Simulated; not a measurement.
# As8Ti4, r2SCAN: a self-consistent calculation at fixed positions

Program: an electronic-structure code (development build), plane waves with its own PAW datasets. The cell is a known structure type with other elements put in, then strained and with its atoms displaced. It was generated, and needn't be a real material.

## Input

Lengths are in Å, energies in eV and positions fractional. Keys for the starting density, mixing and convergence are left out.

```yaml
crystal:
  lattice:
    - [6.437079, -0.003891, 0.052994]
    - [-0.002117, 3.518837, 0.031962]
    - [0.0717, 0.079484, 9.151547]
  atoms:
    - { symbol: As, position: [0.886341, 0.261977, 0.041747] }
    - { symbol: As, position: [0.647795, 0.733004, 0.543623] }
    - { symbol: As, position: [0.370292, 0.243841, 0.467627] }
    - { symbol: As, position: [0.143301, 0.754348, 0.965721] }
    - { symbol: Ti, position: [0.257573, 0.260629, 0.167793] }
    - { symbol: Ti, position: [0.249099, 0.751278, 0.681904] }
    - { symbol: Ti, position: [0.743046, 0.247797, 0.317602] }
    - { symbol: Ti, position: [0.741315, 0.79218, 0.83819] }
    - { symbol: As, position: [0.938472, 0.249478, 0.634264] }
    - { symbol: As, position: [0.58121, 0.765451, 0.135683] }
    - { symbol: As, position: [0.423165, 0.255949, 0.859275] }
    - { symbol: As, position: [0.06859, 0.756499, 0.373505] }
kpoints:
  mp_grid: { grid: [3, 5, 2], shift: [0.5, 0.5, 0.0] }
magnetization:
  spin_polarized: false
scf:
  occupations: { method: fermi_dirac }
  lower_state_search: "off"
hamiltonian:
  pseudopotentials: { kind: paw }
  xc: r2scan
basis:
  ecutwfc: 500
```

## Result

- Free energy: -48941.2198 eV per cell, -4078.4350 eV per atom (its zero depends on the PAW datasets)
- Energy extrapolated to zero smearing: -48941.1541 eV per cell
- Valence electrons: 168
- k-points at the start of the run: 16
- Spin: not polarised

Electrons near each atom are the smooth valence density's integral over a sphere (radii in Å: As 1.40, Ti 1.40). The spheres may overlap, only waves up to 11 Å⁻¹ are summed, and the values aren't ionic charges.

| Atom | Electrons |
|---|---|
| As 1 | 14.34 |
| As 2 | 14.21 |
| As 3 | 14.21 |
| As 4 | 14.37 |
| Ti 5 | 10.83 |
| Ti 6 | 10.90 |
| Ti 7 | 10.85 |
| Ti 8 | 10.79 |
| As 9 | 14.16 |
| As 10 | 14.23 |
| As 11 | 14.26 |
| As 12 | 14.10 |

Long-wave Fourier components of the smooth valence density, as its integral over the cell times exp(-iG·r), in electrons:

| h k l | d, Å | Re | Im |
|---|---|---|---|
| 0 0 1 | 9.149 | 1.14 | 0.86 |
| 1 0 0 | 6.436 | 0.78 | -0.99 |
| 1 0 1 | 5.305 | 4.69 | -1.72 |
| 1 0 -1 | 5.225 | -0.51 | -0.68 |
| 0 0 2 | 4.575 | 16.6 | -2.35 |
| 1 0 2 | 3.757 | 11.0 | -2.52 |
| 1 0 -2 | 3.701 | -4.25 | 0.39 |
| 0 1 0 | 3.518 | 1.67 | -0.36 |
| 0 1 1 | 3.304 | -4.47 | 0.97 |
| 0 1 -1 | 3.265 | 6.46 | -0.35 |
| 2 0 0 | 3.218 | -9.07 | -1.28 |
| 1 -1 0 | 3.089 | 1.92 | 1.27 |
| 1 1 0 | 3.085 | -2.40 | 0.99 |
| 2 0 1 | 3.051 | -14.9 | -0.22 |

This state isn't known to be the ground state.
